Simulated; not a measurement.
# Cs2Y2Cd2Se6, PBE: a self-consistent calculation at fixed positions

Program: an electronic-structure code (development build), plane waves with its own PAW datasets. The cell matches entry 4313788 of the Crystallography Open Database, at 0.998 times its volume per atom.

## Input

Lengths are in Å, energies in eV and positions fractional. Keys for the starting density, mixing and convergence are left out.

```yaml
crystal:
  lattice:
    - [4.235793, 0.0, 0.0]
    - [2.117897, -7.904262, 0.0]
    - [0.0, 0.0, -11.056573]
  atoms:
    - { symbol: Cs, position: [0.74239, 0.51522, 0.75] }
    - { symbol: Cs, position: [0.25761, 0.48478, 0.25] }
    - { symbol: "Y", position: [0.0, 0.0, 0.0] }
    - { symbol: "Y", position: [0.0, 0.0, 0.5] }
    - { symbol: Cd, position: [0.45766, 0.08468, 0.75] }
    - { symbol: Cd, position: [0.54234, 0.91532, 0.25] }
    - { symbol: Se, position: [0.37962, 0.24076, 0.95493] }
    - { symbol: Se, position: [0.62038, 0.75924, 0.45493] }
    - { symbol: Se, position: [0.62038, 0.75924, 0.04507] }
    - { symbol: Se, position: [0.37962, 0.24076, 0.54507] }
    - { symbol: Se, position: [0.05921, 0.88158, 0.75] }
    - { symbol: Se, position: [0.94079, 0.11842, 0.25] }
kpoints:
  mp_grid: { grid: [5, 3, 2], shift: [0.5, 0.0, 0.0] }
magnetization:
  spin_polarized: false
scf:
  occupations: { method: cold, width: 0.0439 }
  lower_state_search: "off"
hamiltonian:
  pseudopotentials: { kind: paw }
  xc: pbe
basis:
  ecutwfc: 420
```

## Result

- Free energy: -68378.7411 eV per cell, -5698.2284 eV per atom (its zero depends on the PAW datasets)
- Energy extrapolated to zero smearing: -68378.7411 eV per cell
- Valence electrons: 176
- k-points at the start of the run: 16
- Spin: not polarised

Electrons near each atom are the smooth valence density's integral over a sphere (radii in Å: Cs 1.40, Y 1.40, Cd 1.40, Se 1.40). The spheres may overlap, only waves up to 11 Å⁻¹ are summed, and the values aren't ionic charges.

| Atom | Electrons |
|---|---|
| Cs 1 | 6.71 |
| Cs 2 | 6.71 |
| Y 3 | 8.76 |
| Y 4 | 8.76 |
| Cd 5 | 18.87 |
| Cd 6 | 18.87 |
| Se 7 | 15.09 |
| Se 8 | 15.09 |
| Se 9 | 15.09 |
| Se 10 | 15.09 |
| Se 11 | 15.14 |
| Se 12 | 15.14 |

Long-wave Fourier components of the smooth valence density, as its integral over the cell times exp(-iG·r), in electrons:

| h k l | d, Å | Re | Im |
|---|---|---|---|
| 0 1 0 | 7.904 | 62.1 | 0.00 |
| 0 1 1 | 6.430 | 13.6 | 0.00 |
| 0 1 -1 | 6.430 | -13.6 | 0.00 |
| 0 0 2 | 5.528 | -10.9 | 0.00 |
| 0 1 2 | 4.530 | -19.9 | 0.00 |
| 0 1 -2 | 4.530 | -19.9 | 0.00 |
| 1 0 0 | 4.091 | -30.7 | 0.00 |
| 1 1 0 | 4.091 | -30.7 | 0.00 |
| 0 2 0 | 3.952 | -10.7 | 0.00 |
| 1 0 1 | 3.837 | 18.0 | 0.00 |
| 1 0 -1 | 3.837 | -18.0 | 0.00 |
| 1 1 1 | 3.837 | -18.0 | 0.00 |
| 1 1 -1 | 3.837 | 18.0 | 0.00 |
| 0 2 1 | 3.721 | 5.10 | 0.00 |

This state isn't known to be the ground state.
